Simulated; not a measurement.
# C10Rb10Pd5, a composed functional: a self-consistent calculation at fixed positions

Program: an electronic-structure code (development build), plane waves with its own PAW datasets. The cell is a slab in vacuum. It was generated, and needn't be a real material.

## Input

Lengths are in Å, energies in eV and positions fractional. Keys for the starting density, mixing and convergence are left out.

```yaml
crystal:
  lattice:
    - [5.134781, 0.0, 0.0]
    - [2.663146, -6.863136, 0.0]
    - [0.0, 0.0, 33.94705205]
  atoms:
    - { symbol: C, position: [0.8905, 0.235953, 0.28364938] }
    - { symbol: C, position: [0.619135, 0.770511, 0.38444398] }
    - { symbol: C, position: [0.349783, 0.326362, 0.48674829] }
    - { symbol: C, position: [0.054644, 0.884367, 0.58596434] }
    - { symbol: C, position: [0.778285, 0.444499, 0.68639532] }
    - { symbol: C, position: [0.845911, 0.348413, 0.30952811] }
    - { symbol: C, position: [0.564933, 0.904219, 0.40965142] }
    - { symbol: C, position: [0.267806, 0.467907, 0.51060309] }
    - { symbol: C, position: [0.97426, 0.026105, 0.61095805] }
    - { symbol: C, position: [0.714187, 0.565175, 0.71173114] }
    - { symbol: Rb, position: [0.080757, 0.872012, 0.33856109] }
    - { symbol: Rb, position: [0.784878, 0.423367, 0.44360153] }
    - { symbol: Rb, position: [0.514982, 0.973293, 0.54173532] }
    - { symbol: Rb, position: [0.221439, 0.530735, 0.64265256] }
    - { symbol: Rb, position: [0.943226, 0.088092, 0.74325783] }
    - { symbol: Rb, position: [0.66671, 0.704759, 0.25038993] }
    - { symbol: Rb, position: [0.382918, 0.261678, 0.3527093] }
    - { symbol: Rb, position: [0.095766, 0.813319, 0.45202074] }
    - { symbol: Rb, position: [0.807441, 0.374912, 0.55296309] }
    - { symbol: Rb, position: [0.547248, 0.920521, 0.65344141] }
    - { symbol: Pd, position: [0.740222, 0.559845, 0.34793275] }
    - { symbol: Pd, position: [0.447526, 0.118266, 0.44686622] }
    - { symbol: Pd, position: [0.168004, 0.675553, 0.54799576] }
    - { symbol: Pd, position: [0.87952, 0.236081, 0.65082004] }
    - { symbol: Pd, position: [0.60047, 0.774483, 0.74961007] }
kpoints:
  mp_grid: { grid: [4, 3, 1], shift: [0.5, 0.0, 0.0] }
magnetization:
  spin_polarized: false
scf:
  occupations: { method: fermi_dirac }
  lower_state_search: "off"
hamiltonian:
  pseudopotentials: { kind: paw }
  xc: { exchange: rpbe, correlation: lda }
efield:
  axis: 3
  dipole_correction: true
basis:
  ecutwfc: 420
```

## Result

- Free energy: -70897.5148 eV per cell, -2835.9006 eV per atom (its zero depends on the PAW datasets)
- Energy extrapolated to zero smearing: -70897.4895 eV per cell
- Valence electrons: 220
- k-points at the start of the run: 6
- Spin: not polarised

Electrons near each atom are the smooth valence density's integral over a sphere (radii in Å: C 1.06, Rb 1.40, Pd 1.40). The spheres may overlap, only waves up to 11 Å⁻¹ are summed, and the values aren't ionic charges.

| Atom | Electrons |
|---|---|
| C 1 | 4.36 |
| C 2 | 4.43 |
| C 3 | 4.36 |
| C 4 | 4.33 |
| C 5 | 4.62 |
| C 6 | 4.61 |
| C 7 | 4.41 |
| C 8 | 4.41 |
| C 9 | 4.29 |
| C 10 | 4.48 |
| Rb 11 | 7.49 |
| Rb 12 | 7.51 |
| Rb 13 | 7.51 |
| Rb 14 | 7.51 |
| Rb 15 | 7.47 |
| Rb 16 | 7.43 |
| Rb 17 | 7.51 |
| Rb 18 | 7.51 |
| Rb 19 | 7.51 |
| Rb 20 | 7.51 |
| Pd 21 | 17.79 |
| Pd 22 | 17.74 |
| Pd 23 | 17.82 |
| Pd 24 | 17.81 |
| Pd 25 | 17.37 |

Long-wave Fourier components of the smooth valence density, as its integral over the cell times exp(-iG·r), in electrons:

| h k l | d, Å | Re | Im |
|---|---|---|---|
| 0 0 1 | 33.947 | -136 | 16.1 |
| 0 0 2 | 16.974 | -1.50 | 0.42 |
| 0 0 3 | 11.316 | 36.2 | -16.5 |
| 0 0 4 | 8.487 | 1.59 | 0.21 |
| 0 1 0 | 6.863 | -4.45 | 11.8 |
| 0 0 5 | 6.789 | -11.2 | 15.7 |
| 0 1 1 | 6.727 | 0.18 | 14.1 |
| 0 1 -1 | 6.727 | 6.20 | -10.6 |
| 0 1 2 | 6.363 | -0.79 | -13.4 |
| 0 1 -2 | 6.363 | 6.82 | -8.18 |
| 0 1 3 | 5.868 | -9.02 | -23.4 |
| 0 1 -3 | 5.868 | -11.5 | 4.24 |
| 0 0 6 | 5.658 | 0.49 | -0.34 |
| 0 1 4 | 5.337 | 27.5 | 35.5 |

This state isn't known to be the ground state.
